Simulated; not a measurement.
# TbCl5, a composed functional: a self-consistent calculation at fixed positions

Program: an electronic-structure code (development build), plane waves with its own PAW datasets. The system is an isolated atom, molecule or cluster in a periodic box.

## Input

Lengths are in Å, energies in eV and positions fractional. Keys for the starting density, mixing and convergence are left out.

```yaml
crystal:
  lattice:
    - [14.648227, 0.0, 0.0]
    - [0.0, 15.613081, 0.0]
    - [0.0, 0.0, 14.817403]
  atoms:
    - { symbol: Tb, position: [0.464406088, 0.498543048, 0.517880776], spin: 6 }
    - { symbol: Cl, position: [0.657873032, 0.52236474, 0.561819696] }
    - { symbol: Cl, position: [0.342126968, 0.423275311, 0.661779228] }
    - { symbol: Cl, position: [0.393136069, 0.552617344, 0.338220772] }
    - { symbol: Cl, position: [0.490707428, 0.320984288, 0.442807296] }
    - { symbol: Cl, position: [0.43400146, 0.679015712, 0.592081579] }
kpoints:
  mp_grid: { grid: [1, 1, 1], shift: [0.0, 0.0, 0.0] }
magnetization:
  spin_polarized: true
scf:
  occupations: { method: fermi_dirac }
hamiltonian:
  pseudopotentials: { kind: paw }
  xc: { exchange: { pbe: 0.19, rpw86: 0.81 }, correlation: pbe }
basis:
  ecutwfc: 420
```

## Result

- Free energy: -15460.9555 eV per cell, -2576.8259 eV per atom (its zero depends on the PAW datasets)
- Energy extrapolated to zero smearing: -15460.7306 eV per cell
- Valence electrons: 54
- k-points at the start of the run: 1
- Spin: collinear
- Total spin moment of the cell: about 7.9 μB

Electrons near each atom are the smooth valence density's integral over a sphere (radii in Å: Tb 1.40, Cl 1.28). The spheres may overlap, only waves up to 11 Å⁻¹ are summed, and the values aren't ionic charges. The spin moments are the program's own, from other spheres that don't overlap.

| Atom | Electrons | Spin moment, μB |
|---|---|---|
| Tb 1 | 16.34 | 5.83 |
| Cl 2 | 6.01 | 0.30 |
| Cl 3 | 5.99 | 0.35 |
| Cl 4 | 6.00 | 0.33 |
| Cl 5 | 5.98 | 0.39 |
| Cl 6 | 5.97 | 0.43 |

Long-wave Fourier components of the smooth valence density, as its integral over the cell times exp(-iG·r), in electrons:

| h k l | d, Å | Re | Im |
|---|---|---|---|
| 0 1 0 | 15.613 | -43.5 | -0.16 |
| 0 0 1 | 14.817 | -43.7 | 5.97 |
| 1 0 0 | 14.648 | -43.6 | -11.4 |
| 0 1 1 | 10.748 | 33.9 | -4.32 |
| 0 1 -1 | 10.748 | 36.4 | 5.08 |
| 1 1 0 | 10.683 | 34.4 | 8.71 |
| 1 -1 0 | 10.683 | 34.4 | 8.42 |
| 1 0 1 | 10.417 | 37.2 | 3.46 |
| 1 0 -1 | 10.417 | 35.5 | 9.35 |
| 1 1 1 | 8.665 | -26.5 | -5.03 |
| 1 1 -1 | 8.665 | -31.6 | -5.13 |
| 1 -1 1 | 8.665 | -30.6 | 0.62 |
| 1 -1 -1 | 8.665 | -26.3 | -8.08 |
| 0 2 0 | 7.806 | 23.5 | -0.14 |

This state isn't known to be the ground state.
